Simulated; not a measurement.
# P2Al4, r2SCAN: a self-consistent calculation at fixed positions

Program: an electronic-structure code (development build), plane waves with its own PAW datasets. The cell is a known structure type with other elements put in, then strained and with its atoms displaced. It was generated, and needn't be a real material.

## Input

Lengths are in Å, energies in eV and positions fractional. Keys for the starting density, mixing and convergence are left out.

```yaml
crystal:
  lattice:
    - [-0.015097, 4.541332, 0.01196]
    - [-0.024281, -2.259631, 4.152555]
    - [3.884732, 2.257541, -0.024011]
  atoms:
    - { symbol: P, position: [0.03209, 0.990699, 0.035567] }
    - { symbol: P, position: [0.193734, 0.507057, 0.551009] }
    - { symbol: Al, position: [0.614319, 0.979795, 0.605335] }
    - { symbol: Al, position: [0.256118, 0.021771, 0.405275] }
    - { symbol: Al, position: [0.582145, 0.484605, 0.836939] }
    - { symbol: Al, position: [0.892649, 0.565618, 0.117236] }
kpoints:
  mp_grid: { grid: [5, 4, 5], shift: [0.0, 0.5, 0.0] }
magnetization:
  spin_polarized: false
scf:
  occupations: { method: fermi_dirac }
  lower_state_search: "off"
hamiltonian:
  pseudopotentials: { kind: paw }
  xc: r2scan
basis:
  ecutwfc: 500
```

## Result

- Free energy: -3673.3249 eV per cell, -612.2208 eV per atom (its zero depends on the PAW datasets)
- Energy extrapolated to zero smearing: -3673.2865 eV per cell
- Valence electrons: 22
- k-points at the start of the run: 50
- Spin: not polarised

Electrons near each atom are the smooth valence density's integral over a sphere (radii in Å: P 1.39, Al 1.40). The spheres may overlap, only waves up to 11 Å⁻¹ are summed, and the values aren't ionic charges.

| Atom | Electrons |
|---|---|
| P 1 | 5.51 |
| P 2 | 5.27 |
| Al 3 | 3.10 |
| Al 4 | 2.87 |
| Al 5 | 2.80 |
| Al 6 | 3.42 |

Long-wave Fourier components of the smooth valence density, as its integral over the cell times exp(-iG·r), in electrons:

| h k l | d, Å | Re | Im |
|---|---|---|---|
| 0 1 0 | 4.158 | 0.13 | 0.74 |
| 0 0 1 | 3.892 | -0.32 | 0.55 |
| 1 0 0 | 3.573 | 2.48 | -2.02 |
| 1 -1 1 | 3.544 | 1.82 | -3.91 |
| 1 -1 0 | 3.539 | 1.24 | -0.06 |
| 1 0 1 | 3.535 | 2.07 | 0.83 |
| 0 1 -1 | 2.863 | 1.79 | 1.22 |
| 0 1 1 | 2.820 | 1.94 | -0.78 |
| 1 1 0 | 2.279 | 0.51 | 0.71 |
| 2 -1 1 | 2.271 | -0.18 | -0.87 |
| 1 -2 1 | 2.265 | 0.43 | 0.42 |
| 1 1 1 | 2.258 | 0.77 | -1.02 |
| 1 -2 0 | 2.253 | 1.05 | -0.91 |
| 1 0 -1 | 2.189 | 0.23 | 0.38 |

This state isn't known to be the ground state.
